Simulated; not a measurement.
# O7Cu3YBa2, PBE: a self-consistent calculation at fixed positions

Program: an electronic-structure code (development build), plane waves with its own PAW datasets. The cell is disordered. It was generated, and needn't be a real material.

## Input

Lengths are in Å, energies in eV and positions fractional. Keys for the starting density, mixing and convergence are left out.

```yaml
crystal:
  lattice:
    - [5.575696, -0.539261, -0.047466]
    - [0.557739, 5.556711, 0.835017]
    - [0.69493, 0.384949, 6.343009]
  atoms:
    - { symbol: O, position: [0.739511, 0.134281, 0.762585] }
    - { symbol: O, position: [0.414668, 0.955381, 0.89532] }
    - { symbol: Cu, position: [0.69646, 0.273563, 0.436279] }
    - { symbol: "Y", position: [0.766766, 0.831169, 0.098862] }
    - { symbol: Cu, position: [0.135365, 0.00172, 0.527869] }
    - { symbol: Cu, position: [0.808974, 0.345297, 0.036665] }
    - { symbol: O, position: [0.211433, 0.3763, 0.755444] }
    - { symbol: O, position: [0.193235, 0.216427, 0.021074] }
    - { symbol: O, position: [0.024406, 0.131381, 0.842685] }
    - { symbol: O, position: [0.396368, 0.171903, 0.666394] }
    - { symbol: O, position: [0.965451, 0.343843, 0.624979] }
    - { symbol: Ba, position: [0.641681, 0.717463, 0.630229] }
    - { symbol: Ba, position: [0.247227, 0.515569, 0.274865] }
kpoints:
  mp_grid: { grid: [3, 3, 3], shift: [0.5, 0.0, 0.5] }
magnetization:
  spin_polarized: false
scf:
  occupations: { method: fermi_dirac }
  lower_state_search: "off"
hamiltonian:
  pseudopotentials: { kind: paw }
  xc: pbe
basis:
  ecutwfc: 420
```

## Result

- Free energy: -39569.5960 eV per cell, -3043.8151 eV per atom (its zero depends on the PAW datasets)
- Energy extrapolated to zero smearing: -39569.4577 eV per cell
- Valence electrons: 130
- k-points at the start of the run: 14
- Spin: not polarised

Electrons near each atom are the smooth valence density's integral over a sphere (radii in Å: O 0.95, Cu 1.40, Y 1.40, Ba 1.40). The spheres may overlap, only waves up to 11 Å⁻¹ are summed, and the values aren't ionic charges.

| Atom | Electrons |
|---|---|
| O 1 | 5.56 |
| O 2 | 5.46 |
| Cu 3 | 18.63 |
| Y 4 | 8.88 |
| Cu 5 | 18.32 |
| Cu 6 | 18.45 |
| O 7 | 5.49 |
| O 8 | 5.47 |
| O 9 | 5.61 |
| O 10 | 5.51 |
| O 11 | 5.59 |
| Ba 12 | 7.50 |
| Ba 13 | 7.47 |

Long-wave Fourier components of the smooth valence density, as its integral over the cell times exp(-iG·r), in electrons:

| h k l | d, Å | Re | Im |
|---|---|---|---|
| 0 0 1 | 6.212 | -8.60 | 12.2 |
| 1 0 0 | 5.576 | 13.1 | 15.7 |
| 0 1 0 | 5.512 | 10.2 | -42.0 |
| 0 1 1 | 4.656 | -4.19 | 16.8 |
| 1 0 1 | 4.362 | 13.0 | 11.9 |
| 1 0 -1 | 3.965 | -8.40 | 8.34 |
| 1 -1 0 | 3.957 | -9.33 | -4.87 |
| 1 1 0 | 3.884 | 15.2 | -24.3 |
| 0 1 -1 | 3.739 | -16.6 | -11.1 |
| 1 1 1 | 3.677 | -9.52 | -14.8 |
| 1 -1 -1 | 3.479 | -1.13 | 9.12 |
| 1 -1 1 | 3.212 | -9.77 | 22.5 |
| 0 0 2 | 3.106 | 28.3 | -8.67 |
| 1 1 -1 | 3.009 | -25.7 | 5.44 |

This state isn't known to be the ground state.
